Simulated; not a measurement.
# In2Ho4Ge4, PBE +U: a self-consistent calculation at fixed positions

Program: an electronic-structure code (development build), plane waves with its own PAW datasets. The cell is a known structure type with other elements put in, at an estimated volume. It was generated, and needn't be a real material.

## Input

Lengths are in Å, energies in eV and positions fractional. Keys for the starting density, mixing and convergence are left out.

```yaml
crystal:
  lattice:
    - [7.35149088, 0.0, 0.0]
    - [0.0, 7.35149088, 0.0]
    - [0.0, 0.0, 4.2584802]
  atoms:
    - { symbol: In, position: [0.0, 0.0, 0.0] }
    - { symbol: In, position: [0.5, 0.5, 0.0] }
    - { symbol: Ho, position: [0.17965, 0.67965, 0.5], spin: 4.0 }
    - { symbol: Ho, position: [0.32035, 0.17965, 0.5], spin: 4.0 }
    - { symbol: Ho, position: [0.82035, 0.32035, 0.5], spin: 4.0 }
    - { symbol: Ho, position: [0.67965, 0.82035, 0.5], spin: 4.0 }
    - { symbol: Ge, position: [0.38192, 0.88192, 0.0] }
    - { symbol: Ge, position: [0.11808, 0.38192, 0.0] }
    - { symbol: Ge, position: [0.61808, 0.11808, 0.0] }
    - { symbol: Ge, position: [0.88192, 0.61808, 0.0] }
kpoints:
  mp_grid: { grid: [3, 3, 4], shift: [0.0, 0.0, 0.5] }
magnetization:
  spin_polarized: true
scf:
  occupations: { method: fermi_dirac }
hamiltonian:
  pseudopotentials: { kind: paw }
  xc: pbe
  hubbard: { projectors: atomic, sites: [{ species: Ho, l: f, u_eff: 6.16 }] }
basis:
  ecutwfc: 420
```

## Result

- Free energy: -73657.0096 eV per cell, -7365.7010 eV per atom (its zero depends on the PAW datasets)
- Energy extrapolated to zero smearing: -73656.9289 eV per cell
- Valence electrons: 166
- k-points at the start of the run: 18 (the crystal's symmetry wasn't imposed)
- Spin: collinear
- Total spin moment of the cell: about 16.4 μB

Electrons near each atom are the smooth valence density's integral over a sphere (radii in Å: In 1.40, Ho 1.40, Ge 1.40). The spheres may overlap, only waves up to 11 Å⁻¹ are summed, and the values aren't ionic charges. The spin moments are the program's own, from other spheres that don't overlap.

| Atom | Electrons | Spin moment, μB |
|---|---|---|
| In 1 | 11.43 | -0.01 |
| In 2 | 11.43 | -0.01 |
| Ho 3 | 18.75 | 4.06 |
| Ho 4 | 18.75 | 4.06 |
| Ho 5 | 18.75 | 4.06 |
| Ho 6 | 18.75 | 4.06 |
| Ge 7 | 13.12 | -0.01 |
| Ge 8 | 13.12 | -0.01 |
| Ge 9 | 13.12 | -0.01 |
| Ge 10 | 13.12 | -0.01 |

Long-wave Fourier components of the smooth valence density, as its integral over the cell times exp(-iG·r), in electrons:

| h k l | d, Å | Re | Im |
|---|---|---|---|
| 1 1 0 | 5.198 | -18.1 | 0.00 |
| 1 -1 0 | 5.198 | -18.1 | 0.00 |
| 0 0 1 | 4.258 | -0.11 | 0.00 |
| 0 2 0 | 3.676 | -17.0 | 0.00 |
| 2 0 0 | 3.676 | -17.0 | 0.00 |
| 1 1 1 | 3.294 | 4.57 | 0.00 |
| 1 1 -1 | 3.294 | 4.57 | 0.00 |
| 1 -1 1 | 3.294 | 4.57 | 0.00 |
| 1 -1 -1 | 3.294 | 4.57 | 0.00 |
| 1 2 0 | 3.288 | -12.1 | 0.00 |
| 1 -2 0 | 3.288 | 12.1 | 0.00 |
| 2 1 0 | 3.288 | 12.1 | 0.00 |
| 2 -1 0 | 3.288 | -12.1 | 0.00 |
| 0 2 1 | 2.783 | 49.2 | 0.00 |

This state isn't known to be the ground state. An open f shell has many self-consistent states, and a run often ends in a higher one.
